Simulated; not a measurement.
# GeS4SrLi2, PBE: a self-consistent calculation at fixed positions

Program: an electronic-structure code (development build), plane waves with its own PAW datasets. The cell is strained, with displaced atoms. It was generated, and needn't be a real material.

## Input

Lengths are in Å, energies in eV and positions fractional. Keys for the starting density, mixing and convergence are left out.

```yaml
crystal:
  lattice:
    - [-3.317254, 3.306919, 3.934398]
    - [3.241347, -3.271927, 3.840797]
    - [3.30511, 3.259783, -3.904864]
  atoms:
    - { symbol: Ge, position: [0.510542, 0.492917, 0.000708] }
    - { symbol: S, position: [0.086978, 0.459093, 0.907864] }
    - { symbol: S, position: [0.478865, 0.477009, 0.592679] }
    - { symbol: S, position: [0.517366, 0.115783, 0.984564] }
    - { symbol: S, position: [0.81506, 0.828552, 0.389445] }
    - { symbol: Sr, position: [0.991101, 0.001806, 0.995011] }
    - { symbol: Li, position: [0.705978, 0.183223, 0.515764] }
    - { symbol: Li, position: [0.289577, 0.768068, 0.5258] }
kpoints:
  mp_grid: { grid: [4, 4, 4], shift: [0.0, 0.5, 0.0] }
magnetization:
  spin_polarized: false
scf:
  occupations: { method: fermi_dirac }
  lower_state_search: "off"
hamiltonian:
  pseudopotentials: { kind: paw }
  xc: pbe
basis:
  ecutwfc: 420
```

## Result

- Free energy: -11865.7467 eV per cell, -1483.2183 eV per atom (its zero depends on the PAW datasets)
- Energy extrapolated to zero smearing: -11865.7467 eV per cell
- Valence electrons: 54
- k-points at the start of the run: 32
- Spin: not polarised

Electrons near each atom are the smooth valence density's integral over a sphere (radii in Å: Ge 1.40, S 1.32, Sr 1.40, Li 1.40). The spheres may overlap, only waves up to 11 Å⁻¹ are summed, and the values aren't ionic charges.

| Atom | Electrons |
|---|---|
| Ge 1 | 13.38 |
| S 2 | 5.36 |
| S 3 | 5.36 |
| S 4 | 5.41 |
| S 5 | 5.56 |
| Sr 6 | 7.99 |
| Li 7 | 3.14 |
| Li 8 | 2.85 |

Long-wave Fourier components of the smooth valence density, as its integral over the cell times exp(-iG·r), in electrons:

| h k l | d, Å | Re | Im |
|---|---|---|---|
| 1 0 -1 | 5.056 | -6.79 | -1.25 |
| 1 0 0 | 5.039 | -9.22 | 2.91 |
| 0 1 -1 | 4.994 | -7.74 | -1.75 |
| 0 1 0 | 4.960 | -6.91 | -1.31 |
| 1 -1 0 | 4.644 | 15.8 | 0.79 |
| 0 0 1 | 4.628 | 14.8 | 3.25 |
| 1 1 -1 | 3.887 | 5.92 | -1.87 |
| 1 -1 1 | 3.283 | 8.69 | -3.51 |
| 1 -1 -1 | 3.273 | 10.5 | 0.69 |
| 2 0 -1 | 3.011 | 18.1 | -8.64 |
| 1 1 -2 | 2.987 | 17.7 | 10.8 |
| 1 1 0 | 2.965 | 13.7 | 6.02 |
| 0 2 -1 | 2.951 | 17.6 | -5.39 |
| 2 -1 0 | 2.764 | -4.04 | 7.32 |

This state isn't known to be the ground state.
